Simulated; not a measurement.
# LiZnAs, a composed functional: a self-consistent calculation at fixed positions

Program: an electronic-structure code (development build), plane waves with its own PAW datasets. The cell is a known structure type with other elements put in, then strained and with its atoms displaced. It was generated, and needn't be a real material.

## Input

Lengths are in Å, energies in eV and positions fractional. Keys for the starting density, mixing and convergence are left out.

```yaml
crystal:
  lattice:
    - [0.014841, 2.998642, 2.973394]
    - [2.954745, 0.018374, 2.96986]
    - [3.043516, 3.083878, -0.070396]
  atoms:
    - { symbol: Li, position: [0.713874, 0.775478, 0.760718] }
    - { symbol: Zn, position: [0.247498, 0.270275, 0.240319] }
    - { symbol: As, position: [0.995992, 0.976572, 0.973405] }
kpoints:
  mp_grid: { grid: [3, 3, 3], shift: [0, 0, 0] }
magnetization:
  spin_polarized: false
scf:
  occupations: { method: fermi_dirac }
hamiltonian:
  pseudopotentials: { kind: paw }
  xc:
    exchange: pbe
    correlation: pbe
    exx: { coeff: 0.409, omega: 0.284 }
basis:
  ecutwfc: 420
```

## Result

The hybrid ran on the mesh above. Its free energy and density were then corrected to a 5×5×5 mesh, by adding the change that a PBE run showed between the two meshes.

- Free energy: -8383.5949 eV per cell, -2794.5316 eV per atom (its zero depends on the PAW datasets)
- Valence electrons: 30
- k-points at the start of the run: 14
- Spin: not polarised

Electrons near each atom are the smooth valence density's integral over a sphere (radii in Å: Li 1.40, Zn 1.40, As 1.40). The spheres may overlap, only waves up to 11 Å⁻¹ are summed, and the values aren't ionic charges.

| Atom | Electrons |
|---|---|
| Li 1 | 2.85 |
| Zn 2 | 11.21 |
| As 3 | 14.25 |

Long-wave Fourier components of the smooth valence density, as the integral over the cell of the density times exp(-iG·r), in electrons:

| h k l | d, Å | Re | Im |
|---|---|---|---|
| 0 0 1 | 3.570 | 11.8 | -5.26 |
| 1 1 1 | 3.460 | 10.8 | 10.7 |
| 1 0 0 | 3.438 | 10.7 | -6.82 |
| 0 1 0 | 3.432 | 10.1 | -5.36 |
| 1 0 1 | 3.030 | -0.29 | 1.01 |
| 1 1 0 | 3.006 | -0.26 | 2.57 |
| 0 1 1 | 2.990 | -0.61 | 4.12 |
| 1 1 2 | 2.165 | 15.1 | 3.66 |
| 0 1 -1 | 2.157 | 15.9 | -1.59 |
| 1 0 -1 | 2.146 | 15.8 | -0.93 |
| 2 1 1 | 2.111 | 15.2 | 2.74 |
| 1 2 1 | 2.095 | 14.7 | 2.01 |
| 1 -1 0 | 2.093 | 15.4 | 0.64 |
| 1 0 2 | 1.856 | 5.41 | 6.87 |

This state isn't known to be the ground state.
